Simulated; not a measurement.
# CePd2In, r2SCAN: a self-consistent calculation at fixed positions

Program: an electronic-structure code (development build), plane waves with its own PAW datasets. The cell is a known structure type with other elements put in, at an estimated volume. It was generated, and needn't be a real material.

## Input

Lengths are in Å, energies in eV and positions fractional. Keys for the starting density, mixing and convergence are left out.

```yaml
crystal:
  lattice:
    - [0.0, 3.468263, 3.468263]
    - [3.468263, 0.0, 3.468263]
    - [3.468263, 3.468263, 0.0]
  atoms:
    - { symbol: Ce, position: [0.0, 0.0, 0.0] }
    - { symbol: Pd, position: [0.25, 0.25, 0.25] }
    - { symbol: Pd, position: [0.75, 0.75, 0.75] }
    - { symbol: In, position: [0.5, 0.5, 0.5] }
kpoints:
  mp_grid: { grid: [5, 5, 5], shift: [0.0, 0.0, 0.0] }
magnetization:
  spin_polarized: false
scf:
  occupations: { method: fermi_dirac }
  lower_state_search: standard
hamiltonian:
  pseudopotentials: { kind: paw }
  xc: r2scan
basis:
  ecutwfc: 500
```

## Result

- Free energy: -26175.8726 eV per cell, -6543.9682 eV per atom (its zero depends on the PAW datasets)
- Energy extrapolated to zero smearing: -26175.7683 eV per cell
- Valence electrons: 61
- k-points at the start of the run: 10
- Spin: not polarised

Electrons near each atom are the smooth valence density's integral over a sphere (radii in Å: Ce 1.40, Pd 1.40, In 1.40). The spheres may overlap, only waves up to 11 Å⁻¹ are summed, and the values aren't ionic charges.

| Atom | Electrons |
|---|---|
| Ce 1 | 9.33 |
| Pd 2 | 17.31 |
| Pd 3 | 17.31 |
| In 4 | 11.49 |

Long-wave Fourier components of the smooth valence density, as the integral over the cell of the density times exp(-iG·r), in electrons:

| h k l | d, Å | Re | Im |
|---|---|---|---|
| 0 1 0 | 4.005 | -2.63 | 0.00 |
| 1 0 0 | 4.005 | -2.63 | 0.00 |
| 0 0 1 | 4.005 | -2.63 | 0.00 |
| 1 1 1 | 4.005 | -2.63 | 0.00 |
| 0 1 1 | 3.468 | -11.8 | 0.00 |
| 1 0 1 | 3.468 | -11.8 | 0.00 |
| 1 1 0 | 3.468 | -11.8 | 0.00 |
| 1 -1 0 | 2.452 | 28.4 | 0.00 |
| 0 1 -1 | 2.452 | 28.4 | 0.00 |
| 1 0 -1 | 2.452 | 28.4 | 0.00 |
| 1 2 1 | 2.452 | 28.4 | 0.00 |
| 2 1 1 | 2.452 | 28.4 | 0.00 |
| 1 1 2 | 2.452 | 28.4 | 0.00 |
| 1 -1 1 | 2.091 | -3.27 | 0.00 |

This state isn't known to be the ground state. Spin polarisation was switched off, and a magnetic state may lie much lower.
